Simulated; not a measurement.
# Ca8Sn4, r2SCAN: a self-consistent calculation at fixed positions

Program: an electronic-structure code (development build), plane waves with its own PAW datasets. The cell is a known structure type with other elements put in, then strained and with its atoms displaced. It was generated, and needn't be a real material.

## Input

Lengths are in Å, energies in eV and positions fractional. Keys for the starting density, mixing and convergence are left out.

```yaml
crystal:
  lattice:
    - [8.36456, -0.121542, -0.236492]
    - [-0.072059, 4.924786, -0.007309]
    - [-0.262969, -0.013708, 9.219922]
  atoms:
    - { symbol: Ca, position: [0.654201, 0.226343, 0.062486] }
    - { symbol: Ca, position: [0.845035, 0.745486, 0.56284] }
    - { symbol: Ca, position: [0.129061, 0.239633, 0.453324] }
    - { symbol: Ca, position: [0.363545, 0.754703, 0.931441] }
    - { symbol: Ca, position: [0.523162, 0.28733, 0.657044] }
    - { symbol: Ca, position: [0.99525, 0.759461, 0.189399] }
    - { symbol: Ca, position: [0.010138, 0.262179, 0.801297] }
    - { symbol: Ca, position: [0.490299, 0.766458, 0.339163] }
    - { symbol: Sn, position: [0.267284, 0.270207, 0.106374] }
    - { symbol: Sn, position: [0.241151, 0.684654, 0.616334] }
    - { symbol: Sn, position: [0.770534, 0.243311, 0.373182] }
    - { symbol: Sn, position: [0.755196, 0.753708, 0.888177] }
kpoints:
  mp_grid: { grid: [2, 4, 2], shift: [0.0, 0.5, 0.0] }
magnetization:
  spin_polarized: false
scf:
  occupations: { method: fermi_dirac, width: 0.0109 }
  lower_state_search: "off"
hamiltonian:
  pseudopotentials: { kind: paw }
  xc: r2scan
basis:
  ecutwfc: 500
```

## Result

- Free energy: -38735.7645 eV per cell, -3227.9804 eV per atom (its zero depends on the PAW datasets)
- Energy extrapolated to zero smearing: -38735.7645 eV per cell
- Valence electrons: 136
- k-points at the start of the run: 8
- Spin: not polarised

Electrons near each atom are the smooth valence density's integral over a sphere (radii in Å: Ca 1.40, Sn 1.40). The spheres may overlap, only waves up to 11 Å⁻¹ are summed, and the values aren't ionic charges.

| Atom | Electrons |
|---|---|
| Ca 1 | 8.46 |
| Ca 2 | 8.48 |
| Ca 3 | 8.52 |
| Ca 4 | 8.45 |
| Ca 5 | 8.34 |
| Ca 6 | 8.31 |
| Ca 7 | 8.34 |
| Ca 8 | 8.32 |
| Sn 9 | 12.33 |
| Sn 10 | 12.45 |
| Sn 11 | 12.44 |
| Sn 12 | 12.38 |

Long-wave Fourier components of the smooth valence density, as the integral over the cell of the density times exp(-iG·r), in electrons:

| h k l | d, Å | Re | Im |
|---|---|---|---|
| 0 0 1 | 9.209 | -2.61 | 0.99 |
| 1 0 0 | 8.352 | 1.80 | 1.93 |
| 1 0 -1 | 6.369 | -8.45 | -0.45 |
| 1 0 1 | 6.019 | -5.34 | 0.39 |
| 0 1 0 | 4.923 | -4.76 | -0.59 |
| 0 0 2 | 4.604 | 9.44 | -1.35 |
| 0 1 -1 | 4.349 | 16.5 | 6.29 |
| 0 1 1 | 4.334 | -9.61 | -4.95 |
| 1 -1 0 | 4.297 | 0.14 | 7.38 |
| 1 1 0 | 4.188 | 0.32 | 5.12 |
| 2 0 0 | 4.176 | -20.4 | 2.78 |
| 1 0 -2 | 4.133 | 20.5 | -2.47 |
| 1 0 2 | 3.939 | -27.6 | -0.70 |
| 1 -1 -1 | 3.932 | 12.3 | -5.91 |

This state isn't known to be the ground state.
